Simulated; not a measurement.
# HfLi2F6, PBE: a self-consistent calculation at fixed positions

Program: an electronic-structure code (development build), plane waves with its own PAW datasets. The cell is strained, with displaced atoms. It was generated, and needn't be a real material.

## Input

Lengths are in Å, energies in eV and positions fractional. Keys for the starting density, mixing and convergence are left out.

```yaml
crystal:
  lattice:
    - [2.374686, 4.296406, -0.105916]
    - [-2.445957, 4.337554, -0.041563]
    - [-0.060086, -0.079501, 4.718979]
  atoms:
    - { symbol: Hf, position: [0.990614, 0.007507, 0.012959], spin: 0.1111 }
    - { symbol: Li, position: [0.319478, 0.346826, 0.480766], spin: 0.1111 }
    - { symbol: Li, position: [0.645254, 0.682992, 0.508917], spin: 0.1111 }
    - { symbol: F, position: [0.012101, 0.333545, 0.251978], spin: 0.1111 }
    - { symbol: F, position: [0.680308, 0.991383, 0.250389], spin: 0.1111 }
    - { symbol: F, position: [0.303951, 0.679988, 0.253977], spin: 0.1111 }
    - { symbol: F, position: [0.650326, 0.336713, 0.758177], spin: 0.1111 }
    - { symbol: F, position: [0.340899, 0.981016, 0.750307], spin: 0.1111 }
    - { symbol: F, position: [0.016603, 0.656348, 0.750714], spin: 0.1111 }
kpoints:
  mp_grid: { grid: [4, 4, 4], shift: [0.0, 0.5, 0.0] }
magnetization:
  spin_polarized: true
scf:
  occupations: { method: fermi_dirac, width: 0.0564 }
hamiltonian:
  pseudopotentials: { kind: paw }
  xc: pbe
basis:
  ecutwfc: 420
total_charge: 1.0
```

## Result

- Free energy: -20997.9470 eV per cell, -2333.1052 eV per atom (its zero depends on the PAW datasets)
- Energy extrapolated to zero smearing: -20997.9060 eV per cell
- Valence electrons: 73
- k-points at the start of the run: 32
- Spin: collinear
- Total spin moment of the cell: about 1.0 μB

Electrons near each atom are the smooth valence density's integral over a sphere (radii in Å: Hf 1.40, Li 1.40, F 0.96). The spheres may overlap, only waves up to 11 Å⁻¹ are summed, and the values aren't ionic charges. The spin moments are the program's own, from other spheres that don't overlap.

| Atom | Electrons | Spin moment, μB |
|---|---|---|
| Hf 1 | 24.46 | 0.00 |
| Li 2 | 3.64 | 0.00 |
| Li 3 | 3.39 | 0.00 |
| F 4 | 6.70 | 0.12 |
| F 5 | 6.70 | 0.13 |
| F 6 | 6.76 | 0.07 |
| F 7 | 6.68 | 0.15 |
| F 8 | 6.62 | 0.24 |
| F 9 | 6.63 | 0.24 |

Long-wave Fourier components of the smooth valence density, as its integral over the cell times exp(-iG·r), in electrons:

| h k l | d, Å | Re | Im |
|---|---|---|---|
| 0 0 1 | 4.716 | 16.8 | -1.94 |
| 1 1 0 | 4.315 | 18.8 | 1.62 |
| 0 1 0 | 4.239 | 18.2 | 0.41 |
| 1 0 0 | 4.176 | 18.7 | -0.60 |
| 1 1 -1 | 3.239 | 19.2 | 0.94 |
| 1 0 -1 | 3.190 | 19.7 | 5.17 |
| 0 1 1 | 3.163 | 19.2 | -3.53 |
| 0 1 -1 | 3.142 | 19.8 | 0.91 |
| 1 1 1 | 3.130 | 20.5 | -0.29 |
| 1 0 1 | 3.067 | 19.1 | -1.89 |
| 1 2 0 | 2.489 | 5.38 | -1.23 |
| 2 1 0 | 2.451 | 3.90 | 1.39 |
| 1 -1 0 | 2.409 | 2.86 | 2.62 |
| 0 0 2 | 2.358 | -10.4 | -1.24 |

This state isn't known to be the ground state.
